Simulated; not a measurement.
# KLaO2, a composed functional: a self-consistent calculation at fixed positions

Program: an electronic-structure code (development build), plane waves with its own PAW datasets. The cell is strained, with displaced atoms. It was generated, and needn't be a real material.

## Input

Lengths are in Å, energies in eV and positions fractional. Keys for the starting density, mixing and convergence are left out.

```yaml
crystal:
  lattice:
    - [3.748894, -0.002701, -0.004332]
    - [-1.876786, 3.251437, 0.006281]
    - [-1.882528, 1.092723, 6.324185]
  atoms:
    - { symbol: K, position: [0.002553, 0.994831, 0.999076] }
    - { symbol: La, position: [0.503276, 0.493468, 0.500056] }
    - { symbol: O, position: [0.244077, 0.758136, 0.720455] }
    - { symbol: O, position: [0.752791, 0.210602, 0.283333] }
kpoints:
  mp_grid: { grid: [3, 3, 2], shift: [0, 0, 0] }
magnetization:
  spin_polarized: false
scf:
  occupations: { method: fermi_dirac }
hamiltonian:
  pseudopotentials: { kind: paw }
  xc:
    exchange: pbe
    correlation: pbe
    exx: { coeff: 0.137, omega: 0.119 }
basis:
  ecutwfc: 420
```

## Result

The hybrid ran on the mesh above. Its free energy and density were then corrected to a 6×6×3 mesh, by adding the change that a PBE run showed between the two meshes.

- Free energy: -8930.6941 eV per cell, -2232.6735 eV per atom (its zero depends on the PAW datasets)
- Valence electrons: 32
- k-points at the start of the run: 10
- Spin: not polarised

Electrons near each atom are the smooth valence density's integral over a sphere (radii in Å: K 1.40, La 1.40, O 0.95). The spheres may overlap, only waves up to 11 Å⁻¹ are summed, and the values aren't ionic charges.

| Atom | Electrons |
|---|---|
| K 1 | 7.89 |
| La 2 | 8.15 |
| O 3 | 5.60 |
| O 4 | 5.61 |

Long-wave Fourier components of the smooth valence density, as the integral over the cell of the density times exp(-iG·r), in electrons:

| h k l | d, Å | Re | Im |
|---|---|---|---|
| 0 0 1 | 6.321 | -3.01 | 0.08 |
| 1 -1 -1 | 3.205 | 1.13 | -0.03 |
| 0 1 0 | 3.202 | 2.37 | 0.14 |
| 1 0 0 | 3.199 | 1.20 | 0.01 |
| 0 0 2 | 3.160 | 0.93 | 0.27 |
| 0 1 1 | 3.077 | 0.04 | -0.44 |
| 1 0 -1 | 3.071 | 0.14 | -0.40 |
| 1 -1 0 | 3.071 | 0.17 | 0.30 |
| 1 -1 -2 | 2.684 | 16.1 | -1.01 |
| 0 1 -1 | 2.677 | 15.7 | 1.14 |
| 1 0 1 | 2.677 | 16.1 | -0.13 |
| 0 1 2 | 2.471 | 3.27 | 0.21 |
| 1 0 -2 | 2.467 | 4.17 | 0.04 |
| 1 -1 1 | 2.464 | 4.20 | -0.29 |

This state isn't known to be the ground state.
